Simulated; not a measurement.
# Pd4As2S4, r2SCAN: a self-consistent calculation at fixed positions

Program: an electronic-structure code (development build), plane waves with its own PAW datasets. The cell is a known structure type with other elements put in, at an estimated volume. It was generated, and needn't be a real material.

## Input

Lengths are in Å, energies in eV and positions fractional. Keys for the starting density, mixing and convergence are left out.

```yaml
crystal:
  lattice:
    - [0.0, 3.65906154, 0.0]
    - [4.96778379, -1.82953077, 0.0]
    - [-0.04358661, 1.82953077, -10.44079276]
  atoms:
    - { symbol: Pd, position: [0.9548, 0.7341, 0.8245] }
    - { symbol: Pd, position: [0.0452, 0.2659, 0.1755] }
    - { symbol: Pd, position: [0.8119, 0.2259, 0.6021] }
    - { symbol: Pd, position: [0.1881, 0.7741, 0.3979] }
    - { symbol: As, position: [0.3942, 0.7728, 0.9844] }
    - { symbol: As, position: [0.6058, 0.2272, 0.0156] }
    - { symbol: S, position: [0.2114, 0.1852, 0.7624] }
    - { symbol: S, position: [0.7886, 0.8148, 0.2376] }
    - { symbol: S, position: [0.5937, 0.779, 0.5916] }
    - { symbol: S, position: [0.4063, 0.221, 0.4084] }
kpoints:
  mp_grid: { grid: [5, 4, 2], shift: [0.0, 0.0, 0.5] }
magnetization:
  spin_polarized: false
scf:
  occupations: { method: cold, width: 0.2457 }
  lower_state_search: "off"
hamiltonian:
  pseudopotentials: { kind: paw }
  xc: r2scan
basis:
  ecutwfc: 500
```

## Result

- Free energy: -41294.7713 eV per cell, -4129.4771 eV per atom (its zero depends on the PAW datasets)
- Energy extrapolated to zero smearing: -41294.7714 eV per cell
- Valence electrons: 126
- k-points at the start of the run: 20
- Spin: not polarised

Electrons near each atom are the smooth valence density's integral over a sphere (radii in Å: Pd 1.40, As 1.40, S 1.32). The spheres may overlap, only waves up to 11 Å⁻¹ are summed, and the values aren't ionic charges.

| Atom | Electrons |
|---|---|
| Pd 1 | 17.26 |
| Pd 2 | 17.26 |
| Pd 3 | 17.26 |
| Pd 4 | 17.26 |
| As 5 | 14.12 |
| As 6 | 14.12 |
| S 7 | 5.25 |
| S 8 | 5.25 |
| S 9 | 5.25 |
| S 10 | 5.25 |

Long-wave Fourier components of the smooth valence density, as its integral over the cell times exp(-iG·r), in electrons:

| h k l | d, Å | Re | Im |
|---|---|---|---|
| 0 0 1 | 10.441 | 8.04 | 0.00 |
| 0 0 2 | 5.220 | 10.4 | 0.00 |
| 0 1 0 | 4.968 | 10.3 | 0.00 |
| 0 1 -1 | 4.493 | 5.50 | 0.00 |
| 0 1 1 | 4.479 | -10.4 | 0.00 |
| 0 1 -2 | 3.606 | 46.9 | 0.00 |
| 0 1 2 | 3.591 | -39.6 | 0.00 |
| 0 0 3 | 3.480 | 3.87 | 0.00 |
| 1 0 0 | 3.389 | 13.3 | 0.00 |
| 1 -1 1 | 3.389 | 13.3 | 0.00 |
| 1 0 1 | 3.387 | -23.9 | 0.00 |
| 1 -1 0 | 3.387 | -23.9 | 0.00 |
| 1 0 -1 | 3.081 | 5.23 | 0.00 |
| 1 -1 2 | 3.081 | 5.23 | 0.00 |

This state isn't known to be the ground state.
